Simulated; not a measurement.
# AgMn3N, LDA with spin-orbit coupling: a self-consistent calculation at fixed positions

Program: an electronic-structure code (development build), plane waves with its own PAW datasets. The cell is a known structure type with other elements put in, at an estimated volume. It was generated, and needn't be a real material.

## Input

Lengths are in Å, energies in eV and positions fractional. Keys for the starting density, mixing and convergence are left out.

```yaml
crystal:
  lattice:
    - [4.121091, 0.0, 0.0]
    - [0.0, 4.121091, 0.0]
    - [0.0, 0.0, 4.121091]
  atoms:
    - { symbol: Ag, position: [0.0, 0.0, 0.0] }
    - { symbol: Mn, position: [0.0, 0.5, 0.5], spin: 4.5, spin_axis: [0.0, 0.0, 1.0] }
    - { symbol: Mn, position: [0.5, 0.0, 0.5], spin: -4.5, spin_axis: [0.0, 0.0, 1.0] }
    - { symbol: Mn, position: [0.5, 0.5, 0.0], spin: 4.5, spin_axis: [0.0, 0.0, 1.0] }
    - { symbol: "N", position: [0.5, 0.5, 0.5] }
kpoints:
  mp_grid: { grid: [5, 5, 5], shift: [0.0, 0.0, 0.0] }
magnetization:
  noncollinear: true
  spin_orbit: true
scf:
  occupations: { method: fermi_dirac }
hamiltonian:
  pseudopotentials: { kind: paw_fr }
  xc: lda
basis:
  ecutwfc: 420
```

## Result

- Free energy: -19357.5050 eV per cell, -3871.5010 eV per atom (its zero depends on the PAW datasets)
- Energy extrapolated to zero smearing: -19357.4260 eV per cell
- Valence electrons: 69
- k-points at the start of the run: 27
- Spin: spinor wavefunctions
- Total spin moment of the cell: about (0.0, 0.0, 3.3) μB

Electrons near each atom are the smooth valence density's integral over a sphere (radii in Å: Ag 1.40, Mn 1.40, N 1.02). The spheres may overlap, only waves up to 11 Å⁻¹ are summed, and the values aren't ionic charges. The spin moments are the program's own, under a smooth weight round each atom that overlaps its neighbours', so an atom can show some of a neighbour's spin and they needn't add up to the total.

| Atom | Electrons | Spin moment (x, y, z), μB |
|---|---|---|
| Ag 1 | 18.13 | 0.00, 0.00, 0.02 |
| Mn 2 | 14.43 | 0.00, 0.00, 3.05 |
| Mn 3 | 14.42 | 0.00, 0.00, -3.07 |
| Mn 4 | 14.43 | 0.00, 0.00, 3.05 |
| N 5 | 4.94 | 0.00, 0.00, 0.17 |

Long-wave Fourier components of the smooth valence density, as its integral over the cell times exp(-iG·r), in electrons:

| h k l | d, Å | Re | Im |
|---|---|---|---|
| 0 0 1 | 4.121 | -0.99 | 0.00 |
| 0 1 0 | 4.121 | -1.03 | 0.00 |
| 1 0 0 | 4.121 | -0.99 | 0.00 |
| 0 1 1 | 2.914 | 5.42 | 0.00 |
| 0 1 -1 | 2.914 | 5.42 | 0.00 |
| 1 0 1 | 2.914 | 5.41 | 0.00 |
| 1 0 -1 | 2.914 | 5.41 | 0.00 |
| 1 1 0 | 2.914 | 5.42 | 0.00 |
| 1 -1 0 | 2.914 | 5.42 | 0.00 |
| 1 1 1 | 2.379 | 33.9 | 0.00 |
| 1 1 -1 | 2.379 | 33.9 | 0.00 |
| 1 -1 1 | 2.379 | 33.9 | 0.00 |
| 1 -1 -1 | 2.379 | 33.9 | 0.00 |
| 0 0 2 | 2.061 | 34.0 | 0.00 |

A later search on this cell and these settings reached a lower state, so the state above isn't the ground state.
